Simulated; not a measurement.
# Ti2F6, r2SCAN: a self-consistent calculation at fixed positions

Program: an electronic-structure code (development build), plane waves with its own PAW datasets. The cell is a known structure type with other elements put in, at an estimated volume. It was generated, and needn't be a real material.

## Input

Lengths are in Å, energies in eV and positions fractional. Keys for the starting density, mixing and convergence are left out.

```yaml
crystal:
  lattice:
    - [0.0, 3.87364753, 3.87364753]
    - [3.87364753, 0.0, 3.87364753]
    - [3.87364753, 3.87364753, 0.0]
  atoms:
    - { symbol: Ti, position: [0.0, 0.0, 0.0] }
    - { symbol: Ti, position: [0.5, 0.5, 0.5] }
    - { symbol: F, position: [0.724, 0.276, 0.276] }
    - { symbol: F, position: [0.276, 0.724, 0.276] }
    - { symbol: F, position: [0.276, 0.724, 0.724] }
    - { symbol: F, position: [0.724, 0.276, 0.724] }
    - { symbol: F, position: [0.276, 0.276, 0.724] }
    - { symbol: F, position: [0.724, 0.724, 0.276] }
kpoints:
  mp_grid: { grid: [4, 4, 4], shift: [0.0, 0.0, 0.0] }
magnetization:
  spin_polarized: true
scf:
  occupations: { method: fermi_dirac, width: 0.012 }
hamiltonian:
  pseudopotentials: { kind: paw }
  xc: r2scan
basis:
  ecutwfc: 500
```

## Result

- Free energy: -9876.3609 eV per cell, -1234.5451 eV per atom (its zero depends on the PAW datasets)
- Energy extrapolated to zero smearing: -9876.3609 eV per cell
- Valence electrons: 66
- k-points at the start of the run: 36 (the crystal's symmetry wasn't imposed)
- Spin: collinear
- Total spin moment of the cell: about 2.0 μB

Electrons near each atom are the smooth valence density's integral over a sphere (radii in Å: Ti 1.40, F 0.96). The spheres may overlap, only waves up to 11 Å⁻¹ are summed, and the values aren't ionic charges. The spin moments are the program's own, from other spheres that don't overlap.

| Atom | Electrons | Spin moment, μB |
|---|---|---|
| Ti 1 | 10.82 | 1.35 |
| Ti 2 | 14.73 | 0.11 |
| F 3 | 6.85 | 0.00 |
| F 4 | 6.85 | 0.00 |
| F 5 | 6.85 | 0.00 |
| F 6 | 6.85 | 0.00 |
| F 7 | 6.85 | 0.00 |
| F 8 | 6.85 | 0.00 |

Long-wave Fourier components of the smooth valence density, as the integral over the cell of the density times exp(-iG·r), in electrons:

| h k l | d, Å | Re | Im |
|---|---|---|---|
| 0 1 0 | 4.473 | -6.02 | 0.00 |
| 1 0 0 | 4.473 | -6.07 | 0.00 |
| 0 0 1 | 4.473 | -6.07 | 0.00 |
| 1 1 1 | 4.473 | -6.07 | 0.00 |
| 0 1 1 | 3.874 | 29.7 | 0.00 |
| 1 0 1 | 3.874 | 29.7 | 0.00 |
| 1 1 0 | 3.874 | 29.7 | 0.00 |
| 1 -1 0 | 2.739 | 4.16 | 0.00 |
| 0 1 -1 | 2.739 | 4.16 | 0.00 |
| 1 0 -1 | 2.739 | 4.03 | 0.00 |
| 1 2 1 | 2.739 | 4.16 | 0.00 |
| 2 1 1 | 2.739 | 4.03 | 0.00 |
| 1 1 2 | 2.739 | 4.03 | 0.00 |
| 1 2 0 | 2.336 | 1.61 | 0.00 |

This state isn't known to be the ground state.
